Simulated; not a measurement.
# Mo2Al2B2, r2SCAN with spin-orbit coupling: a self-consistent calculation at fixed positions

Program: an electronic-structure code (development build), plane waves with its own PAW datasets. The cell is strained, with displaced atoms. It was generated, and needn't be a real material.

## Input

Lengths are in Å, energies in eV and positions fractional. Keys for the starting density, mixing and convergence are left out.

```yaml
crystal:
  lattice:
    - [3.199107, 0.075654, -0.047017]
    - [1.434919, -6.748661, 0.092689]
    - [0.045474, 0.051643, -2.943008]
  atoms:
    - { symbol: Mo, position: [0.40551, 0.172563, 0.816208] }
    - { symbol: Mo, position: [0.562483, 0.817218, 0.242784] }
    - { symbol: Al, position: [0.229969, 0.577926, 0.741722] }
    - { symbol: Al, position: [0.830667, 0.380925, 0.254304] }
    - { symbol: B, position: [0.994193, 0.015417, 0.272948] }
    - { symbol: B, position: [0.05042, 0.939934, 0.69497] }
kpoints:
  mp_grid: { grid: [6, 3, 6], shift: [0.0, 0.0, 0.5] }
magnetization:
  noncollinear: true
  spin_orbit: true
scf:
  occupations: { method: fermi_dirac, width: 0.0799 }
hamiltonian:
  pseudopotentials: { kind: paw_fr }
  xc: r2scan
basis:
  ecutwfc: 500
```

## Result

- Free energy: -11316.8685 eV per cell, -1886.1448 eV per atom (its zero depends on the PAW datasets)
- Energy extrapolated to zero smearing: -11316.8544 eV per cell
- Valence electrons: 40
- k-points at the start of the run: 54
- Spin: spinor wavefunctions, with every site's spin moment under 0.01 μB

Electrons near each atom are the smooth valence density's integral over a sphere (radii in Å: Mo 1.40, Al 1.40, B 1.15). The spheres may overlap, only waves up to 11 Å⁻¹ are summed, and the values aren't ionic charges.

| Atom | Electrons |
|---|---|
| Mo 1 | 13.24 |
| Mo 2 | 13.38 |
| Al 3 | 2.68 |
| Al 4 | 2.84 |
| B 5 | 4.05 |
| B 6 | 4.00 |

Long-wave Fourier components of the smooth valence density, as the integral over the cell of the density times exp(-iG·r), in electrons:

| h k l | d, Å | Re | Im |
|---|---|---|---|
| 0 1 0 | 6.778 | 12.2 | 0.56 |
| 0 2 0 | 3.389 | -7.29 | 0.33 |
| 1 0 0 | 3.143 | -10.9 | -2.00 |
| 1 1 0 | 3.078 | -9.50 | -1.81 |
| 0 0 1 | 2.941 | 2.68 | -0.73 |
| 0 1 -1 | 2.732 | -10.3 | -2.33 |
| 1 -1 0 | 2.669 | 2.26 | -0.41 |
| 0 1 1 | 2.665 | 11.6 | -2.41 |
| 1 2 0 | 2.553 | 3.96 | 0.64 |
| 0 3 0 | 2.259 | -9.07 | -0.41 |
| 0 2 -1 | 2.259 | -9.06 | -2.31 |
| 1 0 1 | 2.187 | 2.38 | -0.20 |
| 0 2 1 | 2.185 | 5.25 | -1.19 |
| 1 1 1 | 2.148 | -7.77 | 0.32 |

This state isn't known to be the ground state.
